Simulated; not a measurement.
# K2Au2O2, r2SCAN: a self-consistent calculation at fixed positions

Program: an electronic-structure code (development build), plane waves with its own PAW datasets. The cell is a known structure type with other elements put in, then strained and with its atoms displaced. It was generated, and needn't be a real material.

## Input

Lengths are in Å, energies in eV and positions fractional. Keys for the starting density, mixing and convergence are left out.

```yaml
crystal:
  lattice:
    - [3.009181, 3.876261, 0.10504]
    - [2.98258, -3.8549, 0.036142]
    - [-0.146019, -0.057224, -6.271553]
  atoms:
    - { symbol: K, position: [0.353464, 0.612139, 0.754188] }
    - { symbol: K, position: [0.624444, 0.374184, 0.265814] }
    - { symbol: Au, position: [0.02711, 0.960589, 0.984384] }
    - { symbol: Au, position: [0.004311, 0.034413, 0.489238] }
    - { symbol: O, position: [0.841038, 0.236236, 0.708595] }
    - { symbol: O, position: [0.179189, 0.774451, 0.218606] }
kpoints:
  mp_grid: { grid: [4, 4, 3], shift: [0.0, 0.0, 0.0] }
magnetization:
  spin_polarized: false
scf:
  occupations: { method: fermi_dirac }
  lower_state_search: "off"
hamiltonian:
  pseudopotentials: { kind: paw }
  xc: r2scan
basis:
  ecutwfc: 500
```

## Result

- Free energy: -30547.6329 eV per cell, -5091.2721 eV per atom (its zero depends on the PAW datasets)
- Energy extrapolated to zero smearing: -30547.6329 eV per cell
- Valence electrons: 68
- k-points at the start of the run: 26
- Spin: not polarised

Electrons near each atom are the smooth valence density's integral over a sphere (radii in Å: K 1.40, Au 1.40, O 0.95). The spheres may overlap, only waves up to 11 Å⁻¹ are summed, and the values aren't ionic charges.

| Atom | Electrons |
|---|---|
| K 1 | 7.84 |
| K 2 | 7.82 |
| Au 3 | 17.88 |
| Au 4 | 17.86 |
| O 5 | 5.52 |
| O 6 | 5.54 |

Long-wave Fourier components of the smooth valence density, as the integral over the cell of the density times exp(-iG·r), in electrons:

| h k l | d, Å | Re | Im |
|---|---|---|---|
| 0 0 1 | 6.266 | -0.95 | 0.48 |
| 1 0 0 | 4.748 | 27.2 | -4.01 |
| 0 1 0 | 4.719 | 21.4 | -0.02 |
| 1 0 -1 | 3.875 | -0.82 | -6.10 |
| 1 -1 0 | 3.865 | 17.8 | -2.81 |
| 0 1 -1 | 3.817 | -0.88 | 9.53 |
| 0 1 1 | 3.723 | 1.30 | 8.80 |
| 1 0 1 | 3.700 | 0.39 | -2.95 |
| 1 -1 -1 | 3.316 | 14.8 | -8.24 |
| 1 -1 1 | 3.264 | -16.0 | -7.76 |
| 0 0 2 | 3.133 | 5.25 | 1.30 |
| 1 1 0 | 2.993 | 40.8 | -1.59 |
| 1 1 -1 | 2.751 | -2.06 | 4.23 |
| 1 0 -2 | 2.675 | 22.7 | -2.07 |

This state isn't known to be the ground state.
